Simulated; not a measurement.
# SbSn3, a composed functional: a self-consistent calculation at fixed positions

Program: an electronic-structure code (development build), plane waves with its own PAW datasets. The cell is a known structure type with other elements put in, at an estimated volume, with no exact symmetry. It was generated, and needn't be a real material.

## Input

Lengths are in Å, energies in eV and positions fractional. Keys for the starting density, mixing and convergence are left out.

```yaml
crystal:
  lattice:
    - [4.54073619, -0.01593069, 0.03011894]
    - [-0.01593069, 4.54656923, -0.21586996]
    - [0.03011894, -0.21586996, 4.45575989]
  atoms:
    - { symbol: Sb, position: [0.068494, 0.033483, 0.007013] }
    - { symbol: Sn, position: [0.010105, 0.429263, 0.435051] }
    - { symbol: Sn, position: [0.590049, 0.000534, 0.487306] }
    - { symbol: Sn, position: [0.479221, 0.541212, 0.104137] }
kpoints:
  mp_grid: { grid: [4, 4, 4], shift: [0.0, 0.0, 0.0] }
magnetization:
  spin_polarized: false
scf:
  occupations: { method: tetrahedron }
  lower_state_search: "off"
hamiltonian:
  pseudopotentials: { kind: paw }
  xc:
    exchange: { pbe: { weight: 1.0, kappa: 0.595, mu: 0.1727 } }
    correlation: pbesol
basis:
  ecutwfc: 420
```

## Result

- Free energy: -24415.9255 eV per cell, -6103.9814 eV per atom (its zero depends on the PAW datasets)
- Valence electrons: 57
- k-points at the start of the run: 36
- Spin: not polarised

Electrons near each atom are the smooth valence density's integral over a sphere (radii in Å: Sb 1.40, Sn 1.40). The spheres may overlap, only waves up to 11 Å⁻¹ are summed, and the values aren't ionic charges.

| Atom | Electrons |
|---|---|
| Sb 1 | 13.30 |
| Sn 2 | 12.58 |
| Sn 3 | 12.41 |
| Sn 4 | 12.49 |

Long-wave Fourier components of the smooth valence density, as its integral over the cell times exp(-iG·r), in electrons:

| h k l | d, Å | Re | Im |
|---|---|---|---|
| 1 0 0 | 4.540 | 1.54 | -1.15 |
| 0 1 0 | 4.531 | 1.94 | -4.29 |
| 0 0 1 | 4.440 | -0.45 | -12.0 |
| 0 1 -1 | 3.335 | 1.37 | -3.96 |
| 1 -1 0 | 3.217 | 2.31 | 10.0 |
| 1 1 0 | 3.197 | 0.83 | -5.26 |
| 1 0 1 | 3.195 | 0.36 | -6.88 |
| 1 0 -1 | 3.154 | 1.78 | -10.7 |
| 0 1 1 | 3.030 | 0.89 | 9.80 |
| 1 -1 1 | 2.706 | 29.0 | -8.24 |
| 1 1 -1 | 2.670 | 26.1 | -5.45 |
| 1 1 1 | 2.526 | 21.7 | -8.02 |
| 1 -1 -1 | 2.515 | 20.5 | -4.95 |
| 2 0 0 | 2.270 | 19.0 | -9.86 |

This state isn't known to be the ground state.
